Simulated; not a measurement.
# Tm2Ge4Cu2, PBE: a self-consistent calculation at fixed positions

Program: an electronic-structure code (development build), plane waves with its own PAW datasets. The cell is a known structure type with other elements put in, then strained and with its atoms displaced. It was generated, and needn't be a real material.

## Input

Lengths are in Å, energies in eV and positions fractional. Keys for the starting density, mixing and convergence are left out.

```yaml
crystal:
  lattice:
    - [3.639363, -0.001168, -0.020126]
    - [-0.001168, 3.610324, 0.011416]
    - [-0.051063, 0.028963, 9.137468]
  atoms:
    - { symbol: Tm, position: [0.249987, 0.248412, 0.24108], spin: 2.0 }
    - { symbol: Tm, position: [0.704854, 0.7573, 0.767393], spin: 2.0 }
    - { symbol: Ge, position: [0.745464, 0.24408, 0.008906] }
    - { symbol: Ge, position: [0.234508, 0.706807, 0.007172] }
    - { symbol: Ge, position: [0.737709, 0.744767, 0.330726] }
    - { symbol: Ge, position: [0.274094, 0.244402, 0.680424] }
    - { symbol: Cu, position: [0.734153, 0.247492, 0.493676], spin: 1.0 }
    - { symbol: Cu, position: [0.224171, 0.741531, 0.478267], spin: 1.0 }
kpoints:
  mp_grid: { grid: [5, 5, 2], shift: [0.0, 0.0, 0.0] }
magnetization:
  spin_polarized: true
scf:
  occupations: { method: gaussian, width: 0.1429 }
hamiltonian:
  pseudopotentials: { kind: paw }
  xc: pbe
basis:
  ecutwfc: 420
```

## Result

- Free energy: -56253.0406 eV per cell, -7031.6301 eV per atom (its zero depends on the PAW datasets)
- Energy extrapolated to zero smearing: -56252.9559 eV per cell
- Valence electrons: 140
- k-points at the start of the run: 26
- Spin: collinear
- Total spin moment of the cell: about 2.9 μB

Electrons near each atom are the smooth valence density's integral over a sphere (radii in Å: Tm 1.40, Ge 1.40, Cu 1.40). The spheres may overlap, only waves up to 11 Å⁻¹ are summed, and the values aren't ionic charges. The spin moments are the program's own, from other spheres that don't overlap.

| Atom | Electrons | Spin moment, μB |
|---|---|---|
| Tm 1 | 21.27 | 1.47 |
| Tm 2 | 21.28 | 1.45 |
| Ge 3 | 13.24 | 0.00 |
| Ge 4 | 13.26 | 0.00 |
| Ge 5 | 13.63 | -0.01 |
| Ge 6 | 13.34 | 0.00 |
| Cu 7 | 19.11 | 0.00 |
| Cu 8 | 19.20 | 0.00 |

Long-wave Fourier components of the smooth valence density, as the integral over the cell of the density times exp(-iG·r), in electrons:

| h k l | d, Å | Re | Im |
|---|---|---|---|
| 0 0 1 | 9.137 | -18.4 | -4.26 |
| 0 0 2 | 4.569 | 4.75 | 6.48 |
| 1 0 0 | 3.639 | -5.66 | -0.44 |
| 0 1 0 | 3.610 | -2.06 | -0.42 |
| 1 0 -1 | 3.394 | 16.2 | 5.67 |
| 1 0 1 | 3.368 | -15.5 | -5.80 |
| 0 1 1 | 3.365 | -15.4 | 1.47 |
| 0 1 -1 | 3.350 | 11.9 | -1.42 |
| 0 0 3 | 3.046 | 2.74 | -12.0 |
| 1 0 -2 | 2.862 | 24.1 | 2.48 |
| 0 1 2 | 2.841 | -26.6 | 0.16 |
| 1 0 2 | 2.831 | -10.1 | 2.51 |
| 0 1 -2 | 2.824 | 19.5 | 0.89 |
| 1 -1 0 | 2.564 | 0.74 | 2.21 |

This state isn't known to be the ground state. An open f shell has many self-consistent states, and a run often ends in a higher one.
